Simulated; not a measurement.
# Co2N4H2, PBEsol +U: a self-consistent calculation at fixed positions

Program: an electronic-structure code (development build), plane waves with its own PAW datasets. The cell is a known structure type with other elements put in, at an estimated volume. It was generated, and needn't be a real material.

## Input

Lengths are in Å, energies in eV and positions fractional. Keys for the starting density, mixing and convergence are left out.

```yaml
crystal:
  lattice:
    - [1.45253455, 2.51586699, 0.0]
    - [-2.90506909, 3.35448966, 4.53098168]
    - [1.45253455, 0.83862266, 4.53098168]
  atoms:
    - { symbol: Co, position: [0.0, 0.0, 0.0], spin: 3.0 }
    - { symbol: Co, position: [0.5, 0.5, 0.5], spin: -3.0 }
    - { symbol: "N", position: [0.39235, 0.20255, 0.01275] }
    - { symbol: "N", position: [0.89235, 0.70255, 0.51275] }
    - { symbol: "N", position: [0.10765, 0.29745, 0.48725] }
    - { symbol: "N", position: [0.60765, 0.79745, 0.98725] }
    - { symbol: H, position: [0.25, 0.25, 0.25] }
    - { symbol: H, position: [0.75, 0.75, 0.75] }
kpoints:
  mp_grid: { grid: [6, 4, 5], shift: [0.0, 0.0, 0.5] }
magnetization:
  spin_polarized: true
scf:
  occupations: { method: fermi_dirac, width: 0.0413 }
  lower_state_search: "off"
hamiltonian:
  pseudopotentials: { kind: paw }
  xc: pbesol
  hubbard:
    projectors: all-electron-ortho-atomic
    sites: [{ species: Co, l: d, u_eff: 4.65 }]
basis:
  ecutwfc: 420
```

## Result

- Free energy: -11720.9416 eV per cell, -1465.1177 eV per atom (its zero depends on the PAW datasets)
- Energy extrapolated to zero smearing: -11720.9349 eV per cell
- Valence electrons: 56
- k-points at the start of the run: 62
- Spin: collinear
- Total spin moment of the cell: about 0.0 μB

Electrons near each atom are the smooth valence density's integral over a sphere (radii in Å: Co 1.39, N 1.02, H 0.66). The spheres may overlap, only waves up to 11 Å⁻¹ are summed, and the values aren't ionic charges. The spin moments are the program's own, from other spheres that don't overlap.

| Atom | Electrons | Spin moment, μB |
|---|---|---|
| Co 1 | 17.82 | 1.17 |
| Co 2 | 17.82 | -1.17 |
| N 3 | 4.81 | 0.01 |
| N 4 | 4.81 | -0.01 |
| N 5 | 4.81 | -0.01 |
| N 6 | 4.81 | 0.01 |
| H 7 | 0.75 | 0.00 |
| H 8 | 0.75 | 0.00 |

Long-wave Fourier components of the smooth valence density, as its integral over the cell times exp(-iG·r), in electrons:

| h k l | d, Å | Re | Im |
|---|---|---|---|
| 0 1 1 | 4.531 | 31.2 | 0.00 |
| 1 0 1 | 2.474 | 12.4 | 0.00 |
| 1 1 0 | 2.474 | 12.4 | 0.00 |
| 0 2 0 | 2.474 | 12.4 | 0.00 |
| 1 2 1 | 2.359 | 26.4 | 0.00 |
| 1 -1 0 | 2.359 | 26.4 | 0.00 |
| 0 1 -1 | 2.359 | 26.2 | 0.00 |
| 0 2 2 | 2.265 | 12.8 | 0.00 |
| 1 0 -1 | 2.022 | 13.9 | 0.00 |
| 1 1 2 | 2.022 | 13.9 | 0.00 |
| 0 3 1 | 2.022 | 14.1 | 0.00 |
| 1 3 2 | 1.847 | 23.9 | 0.00 |
| 1 -2 -1 | 1.847 | 23.9 | 0.00 |
| 0 0 2 | 1.847 | 23.6 | 0.00 |

This state isn't known to be the ground state.
